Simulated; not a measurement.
# Pd2Al3La, r2SCAN: a self-consistent calculation at fixed positions

Program: an electronic-structure code (development build), plane waves with its own PAW datasets. The cell is a crystal's, with a point defect. It was generated, and needn't be a real material.

## Input

Lengths are in Å, energies in eV and positions fractional. Keys for the starting density, mixing and convergence are left out.

```yaml
crystal:
  lattice:
    - [5.451121, -0.119743, -0.02167]
    - [-2.829261, 5.059387, -0.053496]
    - [-0.016629, -0.057001, 4.125807]
  atoms:
    - { symbol: Pd, position: [0.339191, 0.667344, 0.999513] }
    - { symbol: Al, position: [0.667909, 0.336196, 0.01583] }
    - { symbol: La, position: [0.000212, 0.007912, 0.004593] }
    - { symbol: Pd, position: [0.499855, 0.004992, 0.50616] }
    - { symbol: Al, position: [0.503676, 0.497186, 0.501508] }
    - { symbol: Al, position: [0.007219, 0.506557, 0.496416] }
kpoints:
  mp_grid: { grid: [4, 4, 5], shift: [0.0, 0.0, 0.0] }
magnetization:
  spin_polarized: false
scf:
  occupations: { method: fermi_dirac, width: 0.0155 }
  lower_state_search: "off"
hamiltonian:
  pseudopotentials: { kind: paw }
  xc: r2scan
basis:
  ecutwfc: 500
```

## Result

- Free energy: -21861.5793 eV per cell, -3643.5965 eV per atom (its zero depends on the PAW datasets)
- Energy extrapolated to zero smearing: -21861.5788 eV per cell
- Valence electrons: 56
- k-points at the start of the run: 42
- Spin: not polarised

Electrons near each atom are the smooth valence density's integral over a sphere (radii in Å: Pd 1.40, Al 1.40, La 1.40). The spheres may overlap, only waves up to 11 Å⁻¹ are summed, and the values aren't ionic charges.

| Atom | Electrons |
|---|---|
| Pd 1 | 17.49 |
| Al 2 | 2.28 |
| La 3 | 8.18 |
| Pd 4 | 17.41 |
| Al 5 | 2.24 |
| Al 6 | 2.28 |

Long-wave Fourier components of the smooth valence density, as the integral over the cell of the density times exp(-iG·r), in electrons:

| h k l | d, Å | Re | Im |
|---|---|---|---|
| 0 1 0 | 4.995 | 10.7 | 11.0 |
| 1 -1 0 | 4.871 | -16.0 | 11.7 |
| 1 0 0 | 4.699 | -16.8 | -11.4 |
| 0 0 1 | 4.125 | 4.87 | 0.26 |
| 0 1 -1 | 3.223 | -12.9 | 9.92 |
| 1 -1 1 | 3.156 | 10.3 | 10.3 |
| 1 -1 -1 | 3.140 | 10.4 | 11.4 |
| 0 1 1 | 3.139 | -13.0 | 10.6 |
| 1 0 -1 | 3.131 | 9.48 | -9.13 |
| 1 0 1 | 3.069 | 9.47 | -10.2 |
| 1 -2 0 | 2.897 | 4.03 | -0.66 |
| 1 1 0 | 2.788 | 3.66 | -0.23 |
| 2 -1 0 | 2.724 | 24.4 | -0.19 |
| 0 2 0 | 2.497 | 7.73 | -9.30 |

This state isn't known to be the ground state.
